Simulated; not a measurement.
# Ag2FeSnS4, r2SCAN: a self-consistent calculation at fixed positions

Program: an electronic-structure code (development build), plane waves with its own PAW datasets. The cell is a known structure type with other elements put in, at an estimated volume. It was generated, and needn't be a real material.

## Input

Lengths are in Å, energies in eV and positions fractional. Keys for the starting density, mixing and convergence are left out.

```yaml
crystal:
  lattice:
    - [0.0, 5.59273483, 0.0]
    - [5.59273483, 0.0, 0.0]
    - [2.79636692, 2.79636692, -5.5039612]
  atoms:
    - { symbol: Ag, position: [0.75, 0.25, 0.5] }
    - { symbol: Ag, position: [0.25, 0.75, 0.5] }
    - { symbol: Fe, position: [0.0, 0.0, 0.0] }
    - { symbol: Sn, position: [0.5, 0.5, 0.0] }
    - { symbol: S, position: [0.62593, 0.62593, 0.25976] }
    - { symbol: S, position: [0.37407, 0.88569, 0.74024] }
    - { symbol: S, position: [0.11431, 0.11431, 0.25976] }
    - { symbol: S, position: [0.88569, 0.37407, 0.74024] }
kpoints:
  mp_grid: { grid: [4, 4, 3], shift: [0.0, 0.0, 0.5] }
magnetization:
  spin_polarized: false
scf:
  occupations: { method: fermi_dirac }
  lower_state_search: "off"
hamiltonian:
  pseudopotentials: { kind: paw }
  xc: r2scan
basis:
  ecutwfc: 500
```

## Result

- Free energy: -29355.5196 eV per cell, -3669.4399 eV per atom (its zero depends on the PAW datasets)
- Energy extrapolated to zero smearing: -29355.3902 eV per cell
- Valence electrons: 92
- k-points at the start of the run: 17
- Spin: not polarised

Electrons near each atom are the smooth valence density's integral over a sphere (radii in Å: Ag 1.40, Fe 1.40, Sn 1.40, S 1.32). The spheres may overlap, only waves up to 11 Å⁻¹ are summed, and the values aren't ionic charges.

| Atom | Electrons |
|---|---|
| Ag 1 | 18.34 |
| Ag 2 | 18.34 |
| Fe 3 | 15.37 |
| Sn 4 | 12.26 |
| S 5 | 5.47 |
| S 6 | 5.47 |
| S 7 | 5.47 |
| S 8 | 5.47 |

Long-wave Fourier components of the smooth valence density, as its integral over the cell times exp(-iG·r), in electrons:

| h k l | d, Å | Re | Im |
|---|---|---|---|
| 0 0 1 | 5.504 | -8.65 | 0.00 |
| 0 1 0 | 4.986 | 3.37 | 0.00 |
| 0 1 1 | 4.986 | 3.37 | 0.00 |
| 1 0 0 | 4.986 | 3.37 | 0.00 |
| 1 0 1 | 4.986 | 3.37 | 0.00 |
| 1 1 1 | 3.955 | -6.96 | 0.00 |
| 1 -1 0 | 3.955 | -6.96 | 0.00 |
| 1 -1 -1 | 3.212 | 46.8 | 11.7 |
| 1 1 0 | 3.212 | 46.8 | -11.7 |
| 1 -1 1 | 3.212 | 46.8 | -11.7 |
| 1 1 2 | 3.212 | 46.8 | 11.7 |
| 0 1 2 | 3.068 | 3.04 | 0.00 |
| 0 1 -1 | 3.068 | 3.04 | 0.00 |
| 1 0 -1 | 3.068 | 3.04 | 0.00 |

This state isn't known to be the ground state.
